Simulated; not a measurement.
# Se4TiZr, PBE: a self-consistent calculation at fixed positions

Program: an electronic-structure code (development build), plane waves with its own PAW datasets. The cell is strained, with displaced atoms. It was generated, and needn't be a real material.

## Input

Lengths are in Å, energies in eV and positions fractional. Keys for the starting density, mixing and convergence are left out.

```yaml
crystal:
  lattice:
    - [6.103965, 0.06306, -0.099147]
    - [0.037929, 3.685089, -0.051063]
    - [-0.100773, -0.086288, 6.38377]
  atoms:
    - { symbol: Se, position: [0.261452, 0.958758, 0.325251] }
    - { symbol: Se, position: [0.722578, 0.974546, 0.673679] }
    - { symbol: Ti, position: [0.98448, 0.039573, 0.993585] }
    - { symbol: Se, position: [0.257271, 0.529037, 0.824005] }
    - { symbol: Se, position: [0.754112, 0.504455, 0.160336] }
    - { symbol: Zr, position: [0.996472, 0.524956, 0.516998] }
kpoints:
  mp_grid: { grid: [3, 5, 3], shift: [0.0, 0.5, 0.5] }
magnetization:
  spin_polarized: false
scf:
  occupations: { method: fermi_dirac, width: 0.0398 }
  lower_state_search: "off"
hamiltonian:
  pseudopotentials: { kind: paw }
  xc: pbe
basis:
  ecutwfc: 420
```

## Result

- Free energy: -28566.6809 eV per cell, -4761.1135 eV per atom (its zero depends on the PAW datasets)
- Energy extrapolated to zero smearing: -28566.6790 eV per cell
- Valence electrons: 88
- k-points at the start of the run: 23
- Spin: not polarised

Electrons near each atom are the smooth valence density's integral over a sphere (radii in Å: Se 1.40, Ti 1.40, Zr 1.40). The spheres may overlap, only waves up to 11 Å⁻¹ are summed, and the values aren't ionic charges.

| Atom | Electrons |
|---|---|
| Se 1 | 15.01 |
| Se 2 | 15.08 |
| Ti 3 | 10.78 |
| Se 4 | 15.06 |
| Se 5 | 15.09 |
| Zr 6 | 10.09 |

Long-wave Fourier components of the smooth valence density, as its integral over the cell times exp(-iG·r), in electrons:

| h k l | d, Å | Re | Im |
|---|---|---|---|
| 0 0 1 | 6.380 | 1.51 | 2.12 |
| 1 0 0 | 6.101 | 16.2 | 1.02 |
| 1 0 -1 | 4.480 | 2.65 | 2.60 |
| 1 0 1 | 4.341 | 1.87 | 1.14 |
| 0 1 0 | 3.683 | 0.56 | 6.73 |
| 0 1 -1 | 3.228 | -7.06 | -3.39 |
| 0 0 2 | 3.190 | -11.1 | -1.99 |
| 1 1 0 | 3.182 | 1.61 | -0.88 |
| 0 1 1 | 3.154 | -8.32 | -4.49 |
| 1 -1 0 | 3.126 | -4.33 | 1.88 |
| 2 0 0 | 3.050 | -30.1 | 1.11 |
| 1 1 -1 | 2.893 | 50.5 | -0.21 |
| 1 0 -2 | 2.864 | -21.2 | 3.18 |
| 1 -1 1 | 2.814 | -23.5 | 3.37 |

This state isn't known to be the ground state.
